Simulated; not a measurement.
# CuI2, a composed functional: a self-consistent calculation at fixed positions

Program: an electronic-structure code (development build), plane waves with its own PAW datasets. The cell is a known structure type with other elements put in, at an estimated volume. It was generated, and needn't be a real material.

## Input

Lengths are in Å, energies in eV and positions fractional. Keys for the starting density, mixing and convergence are left out.

```yaml
crystal:
  lattice:
    - [4.162887, 0.0, 0.0]
    - [-2.081443, 3.60517, 0.0]
    - [0.0, 0.0, 6.824732]
  atoms:
    - { symbol: Cu, position: [0.0, 0.0, 0.0] }
    - { symbol: I, position: [0.33333, 0.66667, 0.25] }
    - { symbol: I, position: [0.66667, 0.33333, 0.75] }
kpoints:
  mp_grid: { grid: [5, 5, 3], shift: [0.0, 0.0, 0.5] }
magnetization:
  spin_polarized: false
scf:
  occupations: { method: gaussian, width: 0.0157 }
  lower_state_search: "off"
hamiltonian:
  pseudopotentials: { kind: paw }
  xc: { exchange: { slater: 0.6, pbe: 0.4 }, correlation: lyp }
basis:
  ecutwfc: 420
```

## Result

- Free energy: -21320.4009 eV per cell, -7106.8003 eV per atom (its zero depends on the PAW datasets)
- Energy extrapolated to zero smearing: -21320.3992 eV per cell
- Valence electrons: 53
- k-points at the start of the run: 12
- Spin: not polarised

Electrons near each atom are the smooth valence density's integral over a sphere (radii in Å: Cu 1.40, I 1.40). The spheres may overlap, only waves up to 11 Å⁻¹ are summed, and the values aren't ionic charges.

| Atom | Electrons |
|---|---|
| Cu 1 | 18.04 |
| I 2 | 14.97 |
| I 3 | 14.97 |

Long-wave Fourier components of the smooth valence density, as its integral over the cell times exp(-iG·r), in electrons:

| h k l | d, Å | Re | Im |
|---|---|---|---|
| 0 0 1 | 6.825 | 17.8 | 0.00 |
| 1 0 0 | 3.605 | 3.98 | 0.00 |
| 1 -1 0 | 3.605 | 3.98 | 0.00 |
| 0 1 0 | 3.605 | 3.98 | 0.00 |
| 0 0 2 | 3.412 | -6.95 | 0.00 |
| 1 0 1 | 3.188 | -3.49 | 0.00 |
| 1 0 -1 | 3.188 | 33.2 | 0.00 |
| 1 -1 1 | 3.188 | 33.2 | 0.00 |
| 1 -1 -1 | 3.188 | -3.49 | 0.00 |
| 0 1 1 | 3.188 | 33.2 | 0.00 |
| 0 1 -1 | 3.188 | -3.49 | 0.00 |
| 0 1 2 | 2.478 | 21.5 | 0.00 |
| 0 1 -2 | 2.478 | 21.5 | 0.00 |
| 1 0 2 | 2.478 | 21.5 | 0.00 |

This state isn't known to be the ground state.
